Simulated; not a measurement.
# Ga8La4, r2SCAN: a self-consistent calculation at fixed positions

Program: an electronic-structure code (development build), plane waves with its own PAW datasets. The cell is strained, with displaced atoms. It was generated, and needn't be a real material.

## Input

Lengths are in Å, energies in eV and positions fractional. Keys for the starting density, mixing and convergence are left out.

```yaml
crystal:
  lattice:
    - [6.454456, 3.699681, -0.001029]
    - [-4.265239, 7.334008, -0.063851]
    - [0.015813, -0.028607, 4.353921]
  atoms:
    - { symbol: Ga, position: [0.182342, 0.260112, 0.476287] }
    - { symbol: Ga, position: [0.143286, 0.73365, 0.567676] }
    - { symbol: Ga, position: [0.698755, 0.994175, 0.542832] }
    - { symbol: Ga, position: [0.663038, 0.504556, 0.444193] }
    - { symbol: Ga, position: [0.332669, 0.985012, 0.517137] }
    - { symbol: Ga, position: [0.358448, 0.510377, 0.497905] }
    - { symbol: Ga, position: [0.851602, 0.260259, 0.491215] }
    - { symbol: Ga, position: [0.863809, 0.747325, 0.493803] }
    - { symbol: La, position: [0.013809, 0.024762, 0.068245] }
    - { symbol: La, position: [0.011844, 0.50588, 0.111639] }
    - { symbol: La, position: [0.494063, 0.285928, 0.011401] }
    - { symbol: La, position: [0.512681, 0.736725, 0.027416] }
kpoints:
  mp_grid: { grid: [3, 2, 4], shift: [0.5, 0.5, 0.0] }
magnetization:
  spin_polarized: false
scf:
  occupations: { method: fermi_dirac }
  lower_state_search: "off"
hamiltonian:
  pseudopotentials: { kind: paw }
  xc: r2scan
basis:
  ecutwfc: 500
```

## Result

- Free energy: -55387.9034 eV per cell, -4615.6586 eV per atom (its zero depends on the PAW datasets)
- Energy extrapolated to zero smearing: -55387.8248 eV per cell
- Valence electrons: 148
- k-points at the start of the run: 12
- Spin: not polarised

Electrons near each atom are the smooth valence density's integral over a sphere (radii in Å: Ga 1.40, La 1.40). The spheres may overlap, only waves up to 11 Å⁻¹ are summed, and the values aren't ionic charges.

| Atom | Electrons |
|---|---|
| Ga 1 | 12.34 |
| Ga 2 | 12.48 |
| Ga 3 | 12.13 |
| Ga 4 | 12.44 |
| Ga 5 | 12.08 |
| Ga 6 | 12.46 |
| Ga 7 | 12.27 |
| Ga 8 | 12.53 |
| La 9 | 8.22 |
| La 10 | 8.29 |
| La 11 | 8.20 |
| La 12 | 8.17 |

Long-wave Fourier components of the smooth valence density, as its integral over the cell times exp(-iG·r), in electrons:

| h k l | d, Å | Re | Im |
|---|---|---|---|
| 0 1 0 | 8.483 | -6.12 | 1.83 |
| 1 0 0 | 7.439 | 3.93 | -0.83 |
| 1 -1 0 | 5.611 | 5.75 | 0.16 |
| 1 1 0 | 5.576 | 3.49 | 1.52 |
| 0 0 1 | 4.354 | -60.1 | -6.68 |
| 0 2 0 | 4.242 | 0.57 | 0.28 |
| 0 1 -1 | 3.897 | 7.03 | -10.9 |
| 0 1 1 | 3.850 | -4.37 | 6.71 |
| 1 0 -1 | 3.758 | -8.39 | 1.95 |
| 1 0 1 | 3.757 | -1.32 | -3.38 |
| 2 0 0 | 3.720 | -12.0 | 3.67 |
| 1 -2 0 | 3.695 | -21.4 | 5.69 |
| 1 2 0 | 3.675 | -23.1 | -1.81 |
| 1 -1 1 | 3.456 | -0.46 | -6.31 |

This state isn't known to be the ground state.
